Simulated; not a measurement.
# Pb4I4F4, a composed functional: a self-consistent calculation at fixed positions

Program: an electronic-structure code (development build), plane waves with its own PAW datasets. The cell is a slab in vacuum. It was generated, and needn't be a real material.

## Input

Lengths are in Å, energies in eV and positions fractional. Keys for the starting density, mixing and convergence are left out.

```yaml
crystal:
  lattice:
    - [5.808851, 0.0, 0.0]
    - [2.796923, -9.134765, 0.0]
    - [0.0, 0.0, 17.542705]
  atoms:
    - { symbol: Pb, position: [0.337182, 0.857859, 0.019541] }
    - { symbol: Pb, position: [0.800562, 0.93383, 0.193526] }
    - { symbol: Pb, position: [0.129599, 0.237246, 0.134636] }
    - { symbol: Pb, position: [0.588843, 0.342194, 0.288985] }
    - { symbol: I, position: [0.541806, 0.388606, 0.110781] }
    - { symbol: I, position: [0.995636, 0.508769, 0.264552] }
    - { symbol: I, position: [0.910513, 0.686825, 0.045074] }
    - { symbol: I, position: [0.349609, 0.796105, 0.218868] }
    - { symbol: F, position: [0.44487, 0.062581, 0.072471] }
    - { symbol: F, position: [0.95189, 0.134061, 0.243701] }
    - { symbol: F, position: [0.001866, 0.031564, 0.083536] }
    - { symbol: F, position: [0.423446, 0.14954, 0.234779] }
kpoints:
  mp_grid: { grid: [3, 2, 1], shift: [0.5, 0.5, 0.0] }
magnetization:
  spin_polarized: false
scf:
  occupations: { method: fermi_dirac }
  lower_state_search: "off"
hamiltonian:
  pseudopotentials: { kind: paw }
  xc: { exchange: pbe, correlation: pbe }
basis:
  ecutwfc: 420
```

## Result

- Free energy: -80915.6086 eV per cell, -6742.9674 eV per atom (its zero depends on the PAW datasets)
- Energy extrapolated to zero smearing: -80915.6085 eV per cell
- Valence electrons: 152
- k-points at the start of the run: 3
- Spin: not polarised

Electrons near each atom are the smooth valence density's integral over a sphere (radii in Å: Pb 1.40, I 1.40, F 0.96). The spheres may overlap, only waves up to 11 Å⁻¹ are summed, and the values aren't ionic charges.

| Atom | Electrons |
|---|---|
| Pb 1 | 11.73 |
| Pb 2 | 11.73 |
| Pb 3 | 11.80 |
| Pb 4 | 11.74 |
| I 5 | 15.10 |
| I 6 | 15.09 |
| I 7 | 15.07 |
| I 8 | 15.09 |
| F 9 | 6.65 |
| F 10 | 6.64 |
| F 11 | 6.66 |
| F 12 | 6.65 |

Long-wave Fourier components of the smooth valence density, as the integral over the cell of the density times exp(-iG·r), in electrons:

| h k l | d, Å | Re | Im |
|---|---|---|---|
| 0 0 1 | 17.543 | 67.9 | -107 |
| 0 1 0 | 9.135 | 5.60 | -2.38 |
| 0 0 2 | 8.771 | -30.1 | -58.7 |
| 0 1 1 | 8.102 | 0.53 | 10.4 |
| 0 1 -1 | 8.102 | 26.0 | 10.2 |
| 0 1 2 | 6.327 | 4.01 | 4.83 |
| 0 1 -2 | 6.327 | 10.2 | 33.7 |
| 0 0 3 | 5.848 | -4.08 | 5.75 |
| 1 0 0 | 5.554 | 1.09 | -4.38 |
| 1 1 0 | 5.517 | 0.40 | -1.16 |
| 1 0 1 | 5.295 | 0.25 | -7.30 |
| 1 0 -1 | 5.295 | 1.07 | -5.81 |
| 1 1 1 | 5.263 | -1.32 | -6.20 |
| 1 1 -1 | 5.263 | -4.49 | -0.28 |

This state isn't known to be the ground state.
